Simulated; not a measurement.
# HfO4, r2SCAN: a self-consistent calculation at fixed positions

Program: an electronic-structure code (development build), plane waves with its own PAW datasets. The system is an isolated atom, molecule or cluster in a periodic box.

## Input

Lengths are in Å, energies in eV and positions fractional. Keys for the starting density, mixing and convergence are left out.

```yaml
crystal:
  lattice:
    - [12.614427, 0.0, 0.0]
    - [0.0, 12.614427, 0.0]
    - [0.0, 0.0, 12.614427]
  atoms:
    - { symbol: Hf, position: [0.5, 0.5, 0.5] }
    - { symbol: O, position: [0.588244001, 0.588244001, 0.588244001] }
    - { symbol: O, position: [0.588244001, 0.411755999, 0.411755999] }
    - { symbol: O, position: [0.411755999, 0.588244001, 0.411755999] }
    - { symbol: O, position: [0.411755999, 0.411755999, 0.588244001] }
kpoints:
  mp_grid: { grid: [1, 1, 1], shift: [0.0, 0.0, 0.0] }
magnetization:
  spin_polarized: false
scf:
  occupations: { method: gaussian, width: 0.0395 }
  lower_state_search: "off"
hamiltonian:
  pseudopotentials: { kind: paw }
  xc: r2scan
basis:
  ecutwfc: 500
```

## Result

- Free energy: -17996.1441 eV per cell, -3599.2288 eV per atom (its zero depends on the PAW datasets)
- Energy extrapolated to zero smearing: -17996.1136 eV per cell
- Valence electrons: 50
- k-points at the start of the run: 1
- Spin: not polarised

Electrons near each atom are the smooth valence density's integral over a sphere (radii in Å: Hf 1.40, O 0.95). The spheres may overlap, only waves up to 11 Å⁻¹ are summed, and the values aren't ionic charges.

| Atom | Electrons |
|---|---|
| Hf 1 | 24.94 |
| O 2 | 5.42 |
| O 3 | 5.42 |
| O 4 | 5.42 |
| O 5 | 5.42 |

Long-wave Fourier components of the smooth valence density, as its integral over the cell times exp(-iG·r), in electrons:

| h k l | d, Å | Re | Im |
|---|---|---|---|
| 0 0 1 | 12.614 | -45.2 | 0.00 |
| 0 1 0 | 12.614 | -45.2 | 0.00 |
| 1 0 0 | 12.614 | -45.2 | 0.00 |
| 0 1 1 | 8.920 | 41.1 | 0.00 |
| 0 1 -1 | 8.920 | 41.1 | 0.00 |
| 1 0 1 | 8.920 | 41.1 | 0.00 |
| 1 0 -1 | 8.920 | 41.1 | 0.00 |
| 1 1 0 | 8.920 | 41.1 | 0.00 |
| 1 -1 0 | 8.920 | 41.1 | 0.00 |
| 1 1 1 | 7.283 | -37.7 | -3.48 |
| 1 1 -1 | 7.283 | -37.7 | 3.48 |
| 1 -1 1 | 7.283 | -37.7 | 3.48 |
| 1 -1 -1 | 7.283 | -37.7 | -3.48 |
| 0 0 2 | 6.307 | 33.0 | 0.00 |

This state isn't known to be the ground state.
